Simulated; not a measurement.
# ErBi2O4ClHg2Br2S2, PBE: a self-consistent calculation at fixed positions

Program: an electronic-structure code (development build), plane waves with its own PAW datasets. The cell is a stack of two films. It was generated, and needn't be a real material.

## Input

Lengths are in Å, energies in eV and positions fractional. Keys for the starting density, mixing and convergence are left out.

```yaml
crystal:
  lattice:
    - [4.005704, 0.052389, 0.058592]
    - [-0.097374, -7.3246, -0.099137]
    - [0.179398, 0.16331, 12.498954]
  atoms:
    - { symbol: Er, position: [0.484005, 0.540799, 0.095007] }
    - { symbol: Bi, position: [0.042719, 0.242581, 0.264419] }
    - { symbol: Bi, position: [0.055833, 0.786233, 0.248313] }
    - { symbol: O, position: [0.028043, 0.353183, 0.092361] }
    - { symbol: O, position: [0.488861, 0.361802, 0.282846] }
    - { symbol: O, position: [0.936494, 0.688242, 0.094042] }
    - { symbol: O, position: [0.486158, 0.703923, 0.258863] }
    - { symbol: Cl, position: [0.54834, 0.046826, 0.098913] }
    - { symbol: Hg, position: [0.467568, 0.0532, 0.933549] }
    - { symbol: Hg, position: [0.943718, 0.971355, 0.673845] }
    - { symbol: Br, position: [0.467609, 0.73464, 0.828594] }
    - { symbol: Br, position: [0.020669, 0.315409, 0.818716] }
    - { symbol: S, position: [0.488673, 0.390786, 0.435976] }
    - { symbol: S, position: [0.983147, 0.680567, 0.581541] }
kpoints:
  mp_grid: { grid: [5, 3, 2], shift: [0.5, 0.0, 0.5] }
magnetization:
  spin_polarized: false
scf:
  occupations: { method: fermi_dirac }
  lower_state_search: "off"
hamiltonian:
  pseudopotentials: { kind: paw }
  xc: pbe
basis:
  ecutwfc: 420
```

## Result

- Free energy: -75221.3593 eV per cell, -5372.9542 eV per atom (its zero depends on the PAW datasets)
- Energy extrapolated to zero smearing: -75220.9889 eV per cell
- Valence electrons: 149
- k-points at the start of the run: 15
- Spin: not polarised

Electrons near each atom are the smooth valence density's integral over a sphere (radii in Å: Er 1.40, Bi 1.40, O 0.95, Cl 1.28, Hg 1.40, Br 1.40, S 1.32). The spheres may overlap, only waves up to 11 Å⁻¹ are summed, and the values aren't ionic charges.

| Atom | Electrons |
|---|---|
| Er 1 | 20.07 |
| Bi 2 | 12.84 |
| Bi 3 | 13.18 |
| O 4 | 5.54 |
| O 5 | 5.69 |
| O 6 | 5.68 |
| O 7 | 5.79 |
| Cl 8 | 6.47 |
| Hg 9 | 18.68 |
| Hg 10 | 18.44 |
| Br 11 | 6.00 |
| Br 12 | 5.90 |
| S 13 | 5.08 |
| S 14 | 4.98 |

Long-wave Fourier components of the smooth valence density, as its integral over the cell times exp(-iG·r), in electrons:

| h k l | d, Å | Re | Im |
|---|---|---|---|
| 0 0 1 | 12.492 | 34.6 | -25.0 |
| 0 1 0 | 7.321 | 4.88 | 4.22 |
| 0 1 -1 | 6.389 | -2.30 | -34.5 |
| 0 0 2 | 6.246 | -21.0 | -22.3 |
| 0 1 1 | 6.246 | -4.36 | 29.9 |
| 0 1 -2 | 4.814 | -23.6 | -15.3 |
| 0 1 2 | 4.692 | 11.9 | 5.57 |
| 0 0 3 | 4.164 | 8.75 | 8.60 |
| 1 0 0 | 4.003 | -2.92 | -5.09 |
| 1 0 1 | 3.844 | -36.5 | 2.83 |
| 1 0 -1 | 3.781 | -19.2 | -12.4 |
| 0 1 -3 | 3.661 | 21.5 | -30.9 |
| 0 2 0 | 3.660 | 6.41 | -4.82 |
| 0 1 3 | 3.580 | 22.4 | 23.4 |

This state isn't known to be the ground state.
